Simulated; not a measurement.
# CH2F2, r2SCAN: a self-consistent calculation at fixed positions

Program: an electronic-structure code (development build), plane waves with its own PAW datasets. The system is an isolated atom, molecule or cluster in a periodic box.

## Input

Lengths are in Å, energies in eV and positions fractional. Keys for the starting density, mixing and convergence are left out.

```yaml
crystal:
  lattice:
    - [12.253829, 0.0, 0.0]
    - [0.0, 12.734544, 0.0]
    - [0.0, 0.0, 12.205964]
  atoms:
    - { symbol: C, position: [0.508332911, 0.487776403, 0.51407848] }
    - { symbol: H, position: [0.430810429, 0.477112969, 0.567500178] }
    - { symbol: F, position: [0.482982275, 0.585452178, 0.465960543] }
    - { symbol: F, position: [0.518176699, 0.414547822, 0.432499822] }
    - { symbol: H, position: [0.569189571, 0.49510454, 0.563334324] }
kpoints:
  mp_grid: { grid: [1, 1, 1], shift: [0.0, 0.0, 0.0] }
magnetization:
  spin_polarized: false
scf:
  occupations: { method: methfessel_paxton, width: 0.0398 }
  lower_state_search: "off"
hamiltonian:
  pseudopotentials: { kind: paw }
  xc: r2scan
basis:
  ecutwfc: 500
```

## Result

- Free energy: -1901.6841 eV per cell, -380.3368 eV per atom (its zero depends on the PAW datasets)
- Energy extrapolated to zero smearing: -1901.6841 eV per cell
- Valence electrons: 20
- k-points at the start of the run: 1
- Spin: not polarised

Electrons near each atom are the smooth valence density's integral over a sphere (radii in Å: C 1.06, H 0.66, F 0.96). The spheres may overlap, only waves up to 11 Å⁻¹ are summed, and the values aren't ionic charges.

| Atom | Electrons |
|---|---|
| C 1 | 5.06 |
| H 2 | 0.82 |
| F 3 | 6.82 |
| F 4 | 6.84 |
| H 5 | 1.08 |

Long-wave Fourier components of the smooth valence density, as its integral over the cell times exp(-iG·r), in electrons:

| h k l | d, Å | Re | Im |
|---|---|---|---|
| 0 1 0 | 12.735 | -17.6 | -0.42 |
| 1 0 0 | 12.254 | -19.3 | 0.22 |
| 0 0 1 | 12.206 | -18.6 | -3.36 |
| 1 1 0 | 8.830 | 17.7 | 0.18 |
| 1 -1 0 | 8.830 | 16.2 | -0.60 |
| 0 1 1 | 8.812 | 15.8 | 2.87 |
| 0 1 -1 | 8.812 | 17.0 | -2.55 |
| 1 0 1 | 8.648 | 18.1 | 3.18 |
| 1 0 -1 | 8.648 | 17.8 | -3.50 |
| 1 1 1 | 7.154 | -16.0 | -2.93 |
| 1 1 -1 | 7.154 | -17.0 | 2.98 |
| 1 -1 1 | 7.154 | -15.8 | -2.14 |
| 1 -1 -1 | 7.154 | -14.4 | 2.74 |
| 0 2 0 | 6.367 | 11.3 | 0.78 |

This state isn't known to be the ground state.
